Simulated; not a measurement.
# Rh6P3, PBE: a self-consistent calculation at fixed positions

Program: an electronic-structure code (development build), plane waves with its own PAW datasets. The cell is a slab in vacuum. It was generated, and needn't be a real material.

## Input

Lengths are in Å, energies in eV and positions fractional. Keys for the starting density, mixing and convergence are left out.

```yaml
crystal:
  lattice:
    - [3.988948, 0.0, 0.0]
    - [0.009879, 5.6359, 0.0]
    - [0.0, 0.0, 17.920971]
  atoms:
    - { symbol: Rh, position: [0.289976, 0.534038, 0.045047] }
    - { symbol: Rh, position: [0.713635, 0.977799, 0.164269] }
    - { symbol: Rh, position: [0.255225, 0.524643, 0.278956] }
    - { symbol: Rh, position: [0.217574, 0.018739, 0.062781] }
    - { symbol: Rh, position: [0.777007, 0.516328, 0.161483] }
    - { symbol: Rh, position: [0.295367, 0.017808, 0.274508] }
    - { symbol: P, position: [0.767253, 0.250746, 0.067834] }
    - { symbol: P, position: [0.291034, 0.736849, 0.153211] }
    - { symbol: P, position: [0.812568, 0.226749, 0.267462] }
kpoints:
  mp_grid: { grid: [5, 3, 1], shift: [0.0, 0.0, 0.0] }
magnetization:
  spin_polarized: false
scf:
  occupations: { method: fermi_dirac, width: 0.0122 }
  lower_state_search: "off"
hamiltonian:
  pseudopotentials: { kind: paw }
  xc: pbe
basis:
  ecutwfc: 420
```

## Result

- Free energy: -40684.7234 eV per cell, -4520.5248 eV per atom (its zero depends on the PAW datasets)
- Energy extrapolated to zero smearing: -40684.7180 eV per cell
- Valence electrons: 117
- k-points at the start of the run: 8
- Spin: not polarised

Electrons near each atom are the smooth valence density's integral over a sphere (radii in Å: Rh 1.40, P 1.39). The spheres may overlap, only waves up to 11 Å⁻¹ are summed, and the values aren't ionic charges.

| Atom | Electrons |
|---|---|
| Rh 1 | 16.21 |
| Rh 2 | 16.71 |
| Rh 3 | 16.04 |
| Rh 4 | 16.45 |
| Rh 5 | 16.57 |
| Rh 6 | 16.31 |
| P 7 | 5.12 |
| P 8 | 5.59 |
| P 9 | 4.93 |

Long-wave Fourier components of the smooth valence density, as the integral over the cell of the density times exp(-iG·r), in electrons:

| h k l | d, Å | Re | Im |
|---|---|---|---|
| 0 0 1 | 17.921 | 50.0 | -83.5 |
| 0 0 2 | 8.960 | -23.1 | -44.5 |
| 0 0 3 | 5.974 | -1.30 | -2.07 |
| 0 1 0 | 5.636 | 0.52 | 1.84 |
| 0 1 1 | 5.376 | 1.28 | 0.13 |
| 0 1 -1 | 5.376 | -2.09 | 4.26 |
| 0 1 2 | 4.771 | 1.60 | -3.36 |
| 0 1 -2 | 4.771 | -7.26 | 1.68 |
| 0 0 4 | 4.480 | 11.2 | -23.1 |
| 0 1 3 | 4.099 | -2.92 | -6.62 |
| 0 1 -3 | 4.099 | -5.19 | -5.30 |
| 1 0 0 | 3.989 | -4.73 | -22.5 |
| 1 0 1 | 3.894 | -10.8 | -1.63 |
| 1 0 -1 | 3.894 | 9.58 | -9.47 |

This state isn't known to be the ground state.
